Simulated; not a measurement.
# Tl2Ag6Rb4, PBE: a self-consistent calculation at fixed positions

Program: an electronic-structure code (development build), plane waves with its own PAW datasets. The cell is a known structure type with other elements put in, then strained and with its atoms displaced. It was generated, and needn't be a real material.

## Input

Lengths are in Å, energies in eV and positions fractional. Keys for the starting density, mixing and convergence are left out.

```yaml
crystal:
  lattice:
    - [5.803428, -0.093191, -0.028224]
    - [-0.111004, 6.631924, -0.103855]
    - [-0.045105, -0.139335, 8.923947]
  atoms:
    - { symbol: Tl, position: [0.249882, 0.509581, 0.571997] }
    - { symbol: Tl, position: [0.741503, 0.501009, 0.411301] }
    - { symbol: Ag, position: [0.312742, 0.228411, 0.804948] }
    - { symbol: Ag, position: [0.280779, 0.771456, 0.797128] }
    - { symbol: Ag, position: [0.715127, 0.788243, 0.217514] }
    - { symbol: Ag, position: [0.768202, 0.202606, 0.197676] }
    - { symbol: Ag, position: [0.999211, 0.030246, 0.999706] }
    - { symbol: Ag, position: [0.518388, 0.03138, 0.011097] }
    - { symbol: Rb, position: [0.229719, 0.983361, 0.370477] }
    - { symbol: Rb, position: [0.756961, 0.997992, 0.62497] }
    - { symbol: Rb, position: [0.233653, 0.491133, 0.135045] }
    - { symbol: Rb, position: [0.767015, 0.473458, 0.889791] }
kpoints:
  mp_grid: { grid: [3, 3, 2], shift: [0.0, 0.0, 0.5] }
magnetization:
  spin_polarized: false
scf:
  occupations: { method: fermi_dirac }
  lower_state_search: "off"
hamiltonian:
  pseudopotentials: { kind: paw }
  xc: pbe
basis:
  ecutwfc: 420
```

## Result

- Free energy: -81499.6702 eV per cell, -6791.6392 eV per atom (its zero depends on the PAW datasets)
- Energy extrapolated to zero smearing: -81499.6256 eV per cell
- Valence electrons: 176
- k-points at the start of the run: 9
- Spin: not polarised

Electrons near each atom are the smooth valence density's integral over a sphere (radii in Å: Tl 1.40, Ag 1.40, Rb 1.40). The spheres may overlap, only waves up to 11 Å⁻¹ are summed, and the values aren't ionic charges.

| Atom | Electrons |
|---|---|
| Tl 1 | 11.34 |
| Tl 2 | 11.37 |
| Ag 3 | 18.10 |
| Ag 4 | 18.07 |
| Ag 5 | 18.13 |
| Ag 6 | 18.30 |
| Ag 7 | 18.11 |
| Ag 8 | 18.23 |
| Rb 9 | 7.48 |
| Rb 10 | 7.47 |
| Rb 11 | 7.49 |
| Rb 12 | 7.50 |

Long-wave Fourier components of the smooth valence density, as its integral over the cell times exp(-iG·r), in electrons:

| h k l | d, Å | Re | Im |
|---|---|---|---|
| 0 0 1 | 8.920 | 36.3 | -3.88 |
| 0 1 0 | 6.627 | 25.4 | -6.44 |
| 1 0 0 | 5.801 | -9.30 | 3.14 |
| 0 1 -1 | 5.402 | 34.8 | -7.63 |
| 0 1 1 | 5.241 | 36.4 | -14.8 |
| 1 0 -1 | 4.887 | -54.0 | 7.82 |
| 1 0 1 | 4.839 | 49.3 | -4.45 |
| 0 0 2 | 4.460 | -10.5 | 1.84 |
| 1 -1 0 | 4.438 | -4.09 | 8.16 |
| 1 1 0 | 4.295 | 1.85 | 4.09 |
| 1 -1 1 | 3.994 | 5.88 | -0.73 |
| 1 -1 -1 | 3.953 | -12.8 | 4.02 |
| 1 1 -1 | 3.913 | 3.86 | -0.40 |
| 1 1 1 | 3.828 | -5.06 | 3.07 |

This state isn't known to be the ground state.
